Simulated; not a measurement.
# Zn7F16, r2SCAN: a self-consistent calculation at fixed positions

Program: an electronic-structure code (development build), plane waves with its own PAW datasets. The cell is a crystal's, with a point defect. It was generated, and needn't be a real material.

## Input

Lengths are in Å, energies in eV and positions fractional. Keys for the starting density, mixing and convergence are left out.

```yaml
crystal:
  lattice:
    - [4.69637298, 4.69637298, 0.0]
    - [-4.69637298, 4.69637298, 0.0]
    - [0.0, 0.0, 6.19921234]
  atoms:
    - { symbol: Zn, position: [0.0, 0.0, 0.5] }
    - { symbol: Zn, position: [0.5, 0.5, 0.0] }
    - { symbol: Zn, position: [0.5, 0.5, 0.5] }
    - { symbol: Zn, position: [0.5, 0.0, 0.25] }
    - { symbol: Zn, position: [0.5, 0.0, 0.75] }
    - { symbol: Zn, position: [0.0, 0.5, 0.25] }
    - { symbol: Zn, position: [0.0, 0.5, 0.75] }
    - { symbol: F, position: [0.304, 0.0, 0.0], spin: 0.1667 }
    - { symbol: F, position: [0.304, 0.0, 0.5] }
    - { symbol: F, position: [0.804, 0.5, 0.0] }
    - { symbol: F, position: [0.804, 0.5, 0.5] }
    - { symbol: F, position: [0.696, 0.0, 0.0], spin: 0.1667 }
    - { symbol: F, position: [0.696, 0.0, 0.5] }
    - { symbol: F, position: [0.196, 0.5, 0.0] }
    - { symbol: F, position: [0.196, 0.5, 0.5] }
    - { symbol: F, position: [0.5, 0.696, 0.25] }
    - { symbol: F, position: [0.5, 0.696, 0.75] }
    - { symbol: F, position: [0.0, 0.196, 0.25], spin: 0.1667 }
    - { symbol: F, position: [0.0, 0.196, 0.75], spin: 0.1667 }
    - { symbol: F, position: [0.5, 0.304, 0.25] }
    - { symbol: F, position: [0.5, 0.304, 0.75] }
    - { symbol: F, position: [0.0, 0.804, 0.25], spin: 0.1667 }
    - { symbol: F, position: [0.0, 0.804, 0.75], spin: 0.1667 }
kpoints:
  mp_grid: { grid: [3, 3, 3], shift: [0.0, 0.0, 0.0] }
magnetization:
  spin_polarized: true
scf:
  occupations: { method: fermi_dirac }
hamiltonian:
  pseudopotentials: { kind: paw }
  xc: r2scan
basis:
  ecutwfc: 500
total_charge: -1
```

## Result

- Free energy: -36240.0905 eV per cell, -1575.6561 eV per atom (its zero depends on the PAW datasets)
- Energy extrapolated to zero smearing: -36239.9855 eV per cell
- Valence electrons: 197
- k-points at the start of the run: 8
- Spin: collinear
- Total spin moment of the cell: about 0.8 μB

Electrons near each atom are the smooth valence density's integral over a sphere (radii in Å: Zn 1.40, F 0.96). The spheres may overlap, only waves up to 11 Å⁻¹ are summed, and the values aren't ionic charges. The spin moments are the program's own, from other spheres that don't overlap.

| Atom | Electrons | Spin moment, μB |
|---|---|---|
| Zn 1 | 11.58 | 0.08 |
| Zn 2 | 11.64 | 0.00 |
| Zn 3 | 11.67 | 0.00 |
| Zn 4 | 11.65 | 0.03 |
| Zn 5 | 11.65 | 0.03 |
| Zn 6 | 11.64 | 0.03 |
| Zn 7 | 11.64 | 0.03 |
| F 8 | 6.69 | 0.11 |
| F 9 | 6.78 | 0.01 |
| F 10 | 6.78 | 0.01 |
| F 11 | 6.78 | 0.01 |
| F 12 | 6.69 | 0.11 |
| F 13 | 6.78 | 0.01 |
| F 14 | 6.78 | 0.01 |
| F 15 | 6.78 | 0.01 |
| F 16 | 6.78 | 0.00 |
| F 17 | 6.78 | 0.00 |
| F 18 | 6.70 | 0.08 |
| F 19 | 6.70 | 0.08 |
| F 20 | 6.78 | 0.00 |
| F 21 | 6.78 | 0.00 |
| F 22 | 6.70 | 0.08 |
| F 23 | 6.70 | 0.08 |

Long-wave Fourier components of the smooth valence density, as its integral over the cell times exp(-iG·r), in electrons:

| h k l | d, Å | Re | Im |
|---|---|---|---|
| 0 1 0 | 6.642 | -10.6 | 0.00 |
| 1 0 0 | 6.642 | -10.6 | 0.00 |
| 0 0 1 | 6.199 | -10.4 | 0.00 |
| 1 1 0 | 4.696 | -9.85 | 0.00 |
| 1 -1 0 | 4.696 | -9.85 | 0.00 |
| 0 1 1 | 4.532 | -9.63 | 0.00 |
| 0 1 -1 | 4.532 | -9.63 | 0.00 |
| 1 0 1 | 4.532 | -9.77 | 0.00 |
| 1 0 -1 | 4.532 | -9.77 | 0.00 |
| 1 1 1 | 3.743 | -9.13 | 0.00 |
| 1 1 -1 | 3.743 | -9.13 | 0.00 |
| 1 -1 1 | 3.743 | -9.13 | 0.00 |
| 1 -1 -1 | 3.743 | -9.13 | 0.00 |
| 0 2 0 | 3.321 | 71.3 | 0.00 |

This state isn't known to be the ground state.
